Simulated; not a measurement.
# Si2GdRh3, PBE: a self-consistent calculation at fixed positions

Program: an electronic-structure code (development build), plane waves with its own PAW datasets. The cell is a known structure type with other elements put in, at an estimated volume. It was generated, and needn't be a real material.

## Input

Lengths are in Å, energies in eV and positions fractional. Keys for the starting density, mixing and convergence are left out.

```yaml
crystal:
  lattice:
    - [5.777695, 0.0, 0.0]
    - [-2.888848, 5.003636, 0.0]
    - [0.0, 0.0, 3.327816]
  atoms:
    - { symbol: Si, position: [0.3333, 0.6667, 0.0] }
    - { symbol: Si, position: [0.6666, 0.3333, 0.0] }
    - { symbol: Gd, position: [0.0, 0.0, 0.0] }
    - { symbol: Rh, position: [0.5, 0.0, 0.5] }
    - { symbol: Rh, position: [0.5, 0.5, 0.5] }
    - { symbol: Rh, position: [0.0, 0.5, 0.5] }
kpoints:
  mp_grid: { grid: [4, 4, 5], shift: [0.0, 0.0, 0.0] }
magnetization:
  spin_polarized: false
scf:
  occupations: { method: methfessel_paxton, width: 0.123 }
  lower_state_search: "off"
hamiltonian:
  pseudopotentials: { kind: paw }
  xc: pbe
basis:
  ecutwfc: 420
```

## Result

- Free energy: -29810.2805 eV per cell, -4968.3801 eV per atom (its zero depends on the PAW datasets)
- Energy extrapolated to zero smearing: -29810.2667 eV per cell
- Valence electrons: 77
- k-points at the start of the run: 21
- Spin: not polarised

Electrons near each atom are the smooth valence density's integral over a sphere (radii in Å: Si 1.40, Gd 1.40, Rh 1.40). The spheres may overlap, only waves up to 11 Å⁻¹ are summed, and the values aren't ionic charges.

| Atom | Electrons |
|---|---|
| Si 1 | 4.18 |
| Si 2 | 4.18 |
| Gd 3 | 15.81 |
| Rh 4 | 16.64 |
| Rh 5 | 16.64 |
| Rh 6 | 16.64 |

Long-wave Fourier components of the smooth valence density, as its integral over the cell times exp(-iG·r), in electrons:

| h k l | d, Å | Re | Im |
|---|---|---|---|
| 0 1 0 | 5.004 | -2.44 | 0.00 |
| 1 0 0 | 5.004 | -2.44 | 0.00 |
| 1 -1 0 | 5.004 | -2.44 | 0.00 |
| 0 0 1 | 3.328 | -20.6 | 0.00 |
| 1 1 0 | 2.889 | 1.55 | 0.00 |
| 1 -2 0 | 2.889 | 1.55 | 0.00 |
| 2 -1 0 | 2.889 | 1.55 | 0.00 |
| 0 1 1 | 2.771 | 19.0 | 0.00 |
| 0 1 -1 | 2.771 | 19.0 | 0.00 |
| 1 0 1 | 2.771 | 19.0 | 0.00 |
| 1 0 -1 | 2.771 | 19.0 | 0.00 |
| 1 -1 1 | 2.771 | 19.0 | 0.00 |
| 1 -1 -1 | 2.771 | 19.0 | 0.00 |
| 0 2 0 | 2.502 | 35.2 | 0.00 |

A later search on this cell and these settings reached a state 17 meV per atom lower, so the state above isn't the ground state.
